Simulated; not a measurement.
# Ca2Mg4, RPBE: a self-consistent calculation at fixed positions

Program: an electronic-structure code (development build), plane waves with its own PAW datasets. The cell is a known structure type with other elements put in, at an estimated volume. It was generated, and needn't be a real material.

## Input

Lengths are in Å, energies in eV and positions fractional. Keys for the starting density, mixing and convergence are left out.

```yaml
crystal:
  lattice:
    - [1.578416, 2.733894, 0.0]
    - [-1.578416, 2.733894, 0.0]
    - [0.0, 0.0, 12.445021]
  atoms:
    - { symbol: Ca, position: [0.33333, 0.33334, 0.25] }
    - { symbol: Ca, position: [0.66666, 0.66667, 0.75] }
    - { symbol: Mg, position: [0.33333, 0.33334, 0.621] }
    - { symbol: Mg, position: [0.66666, 0.66667, 0.121] }
    - { symbol: Mg, position: [0.33333, 0.33334, 0.879] }
    - { symbol: Mg, position: [0.66667, 0.66667, 0.379] }
kpoints:
  mp_grid: { grid: [7, 7, 2], shift: [0.0, 0.0, 0.0] }
magnetization:
  spin_polarized: false
scf:
  occupations: { method: fermi_dirac }
  lower_state_search: "off"
hamiltonian:
  pseudopotentials: { kind: paw }
  xc: rpbe
basis:
  ecutwfc: 420
```

## Result

- Free energy: -11334.9837 eV per cell, -1889.1639 eV per atom (its zero depends on the PAW datasets)
- Energy extrapolated to zero smearing: -11334.9079 eV per cell
- Valence electrons: 60
- k-points at the start of the run: 16
- Spin: not polarised

Electrons near each atom are the smooth valence density's integral over a sphere (radii in Å: Ca 1.40, Mg 1.40). The spheres may overlap, only waves up to 11 Å⁻¹ are summed, and the values aren't ionic charges.

| Atom | Electrons |
|---|---|
| Ca 1 | 9.36 |
| Ca 2 | 9.36 |
| Mg 3 | 9.30 |
| Mg 4 | 9.30 |
| Mg 5 | 9.30 |
| Mg 6 | 9.30 |

Long-wave Fourier components of the smooth valence density, as its integral over the cell times exp(-iG·r), in electrons:

| h k l | d, Å | Re | Im |
|---|---|---|---|
| 0 0 2 | 6.223 | -15.4 | 0.00 |
| 0 0 4 | 3.111 | -16.9 | 0.00 |
| 0 1 0 | 2.734 | -18.6 | 0.00 |
| 1 0 0 | 2.734 | -18.6 | 0.00 |
| 1 1 0 | 2.734 | -18.6 | 0.00 |
| 0 1 1 | 2.670 | 7.33 | 0.00 |
| 0 1 -1 | 2.670 | -7.33 | 0.00 |
| 1 0 1 | 2.670 | 7.33 | 0.00 |
| 1 0 -1 | 2.670 | -7.33 | 0.00 |
| 1 1 1 | 2.670 | -7.33 | 0.00 |
| 1 1 -1 | 2.670 | 7.33 | 0.00 |
| 0 1 2 | 2.503 | 4.24 | 0.00 |
| 0 1 -2 | 2.503 | 4.24 | 0.00 |
| 1 0 2 | 2.503 | 4.24 | 0.00 |

This state isn't known to be the ground state.
